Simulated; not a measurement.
# Pb2F2Br2, PBE: a self-consistent calculation at fixed positions

Program: an electronic-structure code (development build), plane waves with its own PAW datasets. The cell is strained, with displaced atoms. It was generated, and needn't be a real material.

## Input

Lengths are in Å, energies in eV and positions fractional. Keys for the starting density, mixing and convergence are left out.

```yaml
crystal:
  lattice:
    - [4.124548, 0.004973, 0.006285]
    - [0.004973, 4.226793, -0.042959]
    - [0.011412, -0.078004, 7.677316]
  atoms:
    - { symbol: Pb, position: [0.000368, 0.498228, 0.20353] }
    - { symbol: Pb, position: [0.496855, 0.001152, 0.797692] }
    - { symbol: F, position: [0.007372, 0.99591, 7.0e-05] }
    - { symbol: F, position: [0.509558, 0.500429, 0.005099] }
    - { symbol: Br, position: [0.010028, 0.499182, 0.646641] }
    - { symbol: Br, position: [0.501072, 0.004222, 0.351268] }
kpoints:
  mp_grid: { grid: [5, 4, 3], shift: [0.0, 0.5, 0.5] }
magnetization:
  spin_polarized: false
scf:
  occupations: { method: fermi_dirac, width: 0.0314 }
  lower_state_search: "off"
hamiltonian:
  pseudopotentials: { kind: paw }
  xc: pbe
basis:
  ecutwfc: 420
```

## Result

- Free energy: -31000.2495 eV per cell, -5166.7082 eV per atom (its zero depends on the PAW datasets)
- Energy extrapolated to zero smearing: -31000.2495 eV per cell
- Valence electrons: 56
- k-points at the start of the run: 30
- Spin: not polarised

Electrons near each atom are the smooth valence density's integral over a sphere (radii in Å: Pb 1.40, F 0.96, Br 1.40). The spheres may overlap, only waves up to 11 Å⁻¹ are summed, and the values aren't ionic charges.

| Atom | Electrons |
|---|---|
| Pb 1 | 11.73 |
| Pb 2 | 11.73 |
| F 3 | 6.66 |
| F 4 | 6.66 |
| Br 5 | 6.08 |
| Br 6 | 6.08 |

Long-wave Fourier components of the smooth valence density, as its integral over the cell times exp(-iG·r), in electrons:

| h k l | d, Å | Re | Im |
|---|---|---|---|
| 0 0 1 | 7.676 | 13.4 | -0.30 |
| 0 1 0 | 4.226 | 0.00 | -0.14 |
| 1 0 0 | 4.125 | 0.00 | -0.37 |
| 0 0 2 | 3.838 | -5.32 | -0.31 |
| 0 1 -1 | 3.734 | 0.21 | -10.7 |
| 0 1 1 | 3.671 | 0.00 | 11.0 |
| 1 0 1 | 3.638 | 0.28 | -10.2 |
| 1 0 -1 | 3.629 | -0.45 | 10.6 |
| 1 1 0 | 2.955 | -9.32 | -0.35 |
| 1 -1 0 | 2.948 | -9.27 | -0.66 |
| 0 1 -2 | 2.870 | -0.03 | -13.0 |
| 1 0 2 | 2.814 | -0.08 | -12.0 |
| 0 1 2 | 2.813 | 0.05 | 13.2 |
| 1 0 -2 | 2.805 | 0.10 | 12.4 |

This state isn't known to be the ground state.
